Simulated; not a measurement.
# K2La2Ti2O8, r2SCAN: a self-consistent calculation at fixed positions

Program: an electronic-structure code (development build), plane waves with its own PAW datasets. The cell is strained, with displaced atoms. It was generated, and needn't be a real material.

## Input

Lengths are in Å, energies in eV and positions fractional. Keys for the starting density, mixing and convergence are left out.

```yaml
crystal:
  lattice:
    - [3.956224, 0.000202, 0.001701]
    - [0.000202, 3.958029, -4.9e-05]
    - [0.005966, -0.000172, 13.87569]
  atoms:
    - { symbol: K, position: [0.219091, 0.245985, 0.58926] }
    - { symbol: K, position: [0.751179, 0.774469, 0.414504] }
    - { symbol: La, position: [0.265873, 0.242701, 0.901223] }
    - { symbol: La, position: [0.746223, 0.70792, 0.108416] }
    - { symbol: Ti, position: [0.748157, 0.748864, 0.7412] }
    - { symbol: Ti, position: [0.249384, 0.253743, 0.245213] }
    - { symbol: O, position: [0.750682, 0.238534, 0.769162] }
    - { symbol: O, position: [0.240105, 0.75538, 0.759794] }
    - { symbol: O, position: [0.262823, 0.742453, 0.237232] }
    - { symbol: O, position: [0.738687, 0.249926, 0.223719] }
    - { symbol: O, position: [0.247891, 0.259179, 0.398166] }
    - { symbol: O, position: [0.77458, 0.758705, 0.60591] }
    - { symbol: O, position: [0.278265, 0.228276, 0.067273] }
    - { symbol: O, position: [0.745088, 0.744149, 0.922377] }
kpoints:
  mp_grid: { grid: [5, 5, 2], shift: [0.0, 0.0, 0.0] }
magnetization:
  spin_polarized: false
scf:
  occupations: { method: gaussian, width: 0.0231 }
  lower_state_search: "off"
hamiltonian:
  pseudopotentials: { kind: paw }
  xc: r2scan
basis:
  ecutwfc: 500
```

## Result

- Free energy: -25193.6164 eV per cell, -1799.5440 eV per atom (its zero depends on the PAW datasets)
- Energy extrapolated to zero smearing: -25193.6164 eV per cell
- Valence electrons: 112
- k-points at the start of the run: 26
- Spin: not polarised

Electrons near each atom are the smooth valence density's integral over a sphere (radii in Å: K 1.40, La 1.40, Ti 1.40, O 0.95). The spheres may overlap, only waves up to 11 Å⁻¹ are summed, and the values aren't ionic charges.

| Atom | Electrons |
|---|---|
| K 1 | 7.88 |
| K 2 | 7.86 |
| La 3 | 8.10 |
| La 4 | 8.11 |
| Ti 5 | 11.56 |
| Ti 6 | 11.36 |
| O 7 | 5.72 |
| O 8 | 5.71 |
| O 9 | 5.73 |
| O 10 | 5.76 |
| O 11 | 5.52 |
| O 12 | 5.63 |
| O 13 | 5.65 |
| O 14 | 5.59 |

Long-wave Fourier components of the smooth valence density, as its integral over the cell times exp(-iG·r), in electrons:

| h k l | d, Å | Re | Im |
|---|---|---|---|
| 0 0 1 | 13.876 | 5.02 | 0.27 |
| 0 0 2 | 6.938 | -21.7 | -2.50 |
| 0 0 3 | 4.625 | -3.64 | 0.16 |
| 0 1 0 | 3.958 | 0.40 | -0.21 |
| 1 0 0 | 3.956 | -0.21 | 0.19 |
| 0 1 -1 | 3.806 | 13.2 | -3.44 |
| 0 1 1 | 3.806 | -15.8 | -0.26 |
| 1 0 1 | 3.805 | -17.7 | 1.86 |
| 1 0 -1 | 3.804 | 11.1 | -2.37 |
| 0 0 4 | 3.469 | 6.95 | 5.25 |
| 1 0 2 | 3.438 | 2.12 | -1.83 |
| 0 1 -2 | 3.438 | -0.61 | -2.44 |
| 0 1 2 | 3.438 | 1.77 | -0.29 |
| 1 0 -2 | 3.436 | -1.54 | 0.58 |

This state isn't known to be the ground state.
